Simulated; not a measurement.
# Hf8O15, r2SCAN: a self-consistent calculation at fixed positions

Program: an electronic-structure code (development build), plane waves with its own PAW datasets. The cell is a crystal's, with a point defect. It was generated, and needn't be a real material.

## Input

Lengths are in Å, energies in eV and positions fractional. Keys for the starting density, mixing and convergence are left out.

```yaml
crystal:
  lattice:
    - [0.0, 5.1004258, 5.1004258]
    - [5.1004258, 0.0, 5.1004258]
    - [5.1004258, 5.1004258, 0.0]
  atoms:
    - { symbol: Hf, position: [0.997945637, 0.997945637, 0.997945637], spin: 0.25 }
    - { symbol: Hf, position: [0.997945637, 0.997945637, 0.506163088], spin: 0.25 }
    - { symbol: Hf, position: [0.997945637, 0.506163088, 0.997945637], spin: 0.25 }
    - { symbol: Hf, position: [0.0, 0.5, 0.5] }
    - { symbol: Hf, position: [0.506163088, 0.997945637, 0.997945637], spin: 0.25 }
    - { symbol: Hf, position: [0.5, 0.0, 0.5] }
    - { symbol: Hf, position: [0.5, 0.5, 0.0] }
    - { symbol: Hf, position: [0.5, 0.5, 0.5] }
    - { symbol: O, position: [0.125, 0.125, 0.125] }
    - { symbol: O, position: [0.125, 0.125, 0.625] }
    - { symbol: O, position: [0.125, 0.625, 0.125] }
    - { symbol: O, position: [0.125, 0.625, 0.625] }
    - { symbol: O, position: [0.625, 0.125, 0.125] }
    - { symbol: O, position: [0.625, 0.125, 0.625] }
    - { symbol: O, position: [0.625, 0.625, 0.125] }
    - { symbol: O, position: [0.625, 0.625, 0.625] }
    - { symbol: O, position: [0.375, 0.375, 0.375] }
    - { symbol: O, position: [0.375, 0.375, 0.875] }
    - { symbol: O, position: [0.375, 0.875, 0.375] }
    - { symbol: O, position: [0.375, 0.875, 0.875] }
    - { symbol: O, position: [0.875, 0.375, 0.375] }
    - { symbol: O, position: [0.875, 0.375, 0.875] }
    - { symbol: O, position: [0.875, 0.875, 0.375] }
kpoints:
  mp_grid: { grid: [3, 3, 3], shift: [0.0, 0.0, 0.0] }
magnetization:
  spin_polarized: true
scf:
  occupations: { method: gaussian, width: 0.0309 }
hamiltonian:
  pseudopotentials: { kind: paw }
  xc: r2scan
basis:
  ecutwfc: 500
total_charge: 1
```

## Result

- Free energy: -134454.0152 eV per cell, -5845.8267 eV per atom (its zero depends on the PAW datasets)
- Energy extrapolated to zero smearing: -134454.0152 eV per cell
- Valence electrons: 297
- k-points at the start of the run: 4
- Spin: collinear

Electrons near each atom are the smooth valence density's integral over a sphere (radii in Å: Hf 1.40, O 0.95). The spheres may overlap, only waves up to 11 Å⁻¹ are summed, and the values aren't ionic charges. The spin moments are the program's own, from other spheres that don't overlap.

| Atom | Electrons | Spin moment, μB |
|---|---|---|
| Hf 1 | 23.92 | 0.03 |
| Hf 2 | 23.92 | 0.03 |
| Hf 3 | 23.92 | 0.03 |
| Hf 4 | 23.99 | 0.00 |
| Hf 5 | 23.92 | 0.03 |
| Hf 6 | 23.99 | 0.00 |
| Hf 7 | 23.99 | 0.00 |
| Hf 8 | 23.99 | 0.00 |
| O 9 | 5.76 | 0.07 |
| O 10 | 5.82 | 0.03 |
| O 11 | 5.82 | 0.03 |
| O 12 | 5.82 | 0.03 |
| O 13 | 5.82 | 0.03 |
| O 14 | 5.82 | 0.03 |
| O 15 | 5.82 | 0.03 |
| O 16 | 5.83 | 0.00 |
| O 17 | 5.83 | 0.01 |
| O 18 | 5.82 | 0.00 |
| O 19 | 5.82 | 0.00 |
| O 20 | 5.82 | 0.00 |
| O 21 | 5.82 | 0.00 |
| O 22 | 5.82 | 0.00 |
| O 23 | 5.82 | 0.00 |

Long-wave Fourier components of the smooth valence density, as its integral over the cell times exp(-iG·r), in electrons:

| h k l | d, Å | Re | Im |
|---|---|---|---|
| 0 0 1 | 5.889 | -4.01 | -2.24 |
| 0 1 0 | 5.889 | -4.01 | -2.24 |
| 1 0 0 | 5.889 | -4.01 | -2.24 |
| 1 1 1 | 5.889 | 4.01 | -2.24 |
| 0 1 1 | 5.100 | 0.00 | -3.36 |
| 1 0 1 | 5.100 | 0.00 | -3.36 |
| 1 1 0 | 5.100 | 0.00 | -3.36 |
| 0 1 -1 | 3.607 | -4.95 | 0.00 |
| 1 0 -1 | 3.607 | -4.95 | 0.00 |
| 1 1 2 | 3.607 | 4.95 | 0.00 |
| 1 -1 0 | 3.607 | -4.95 | 0.00 |
| 1 2 1 | 3.607 | 4.95 | 0.00 |
| 2 1 1 | 3.607 | 4.95 | 0.00 |
| 0 1 2 | 3.076 | 3.22 | -2.78 |

This state isn't known to be the ground state.
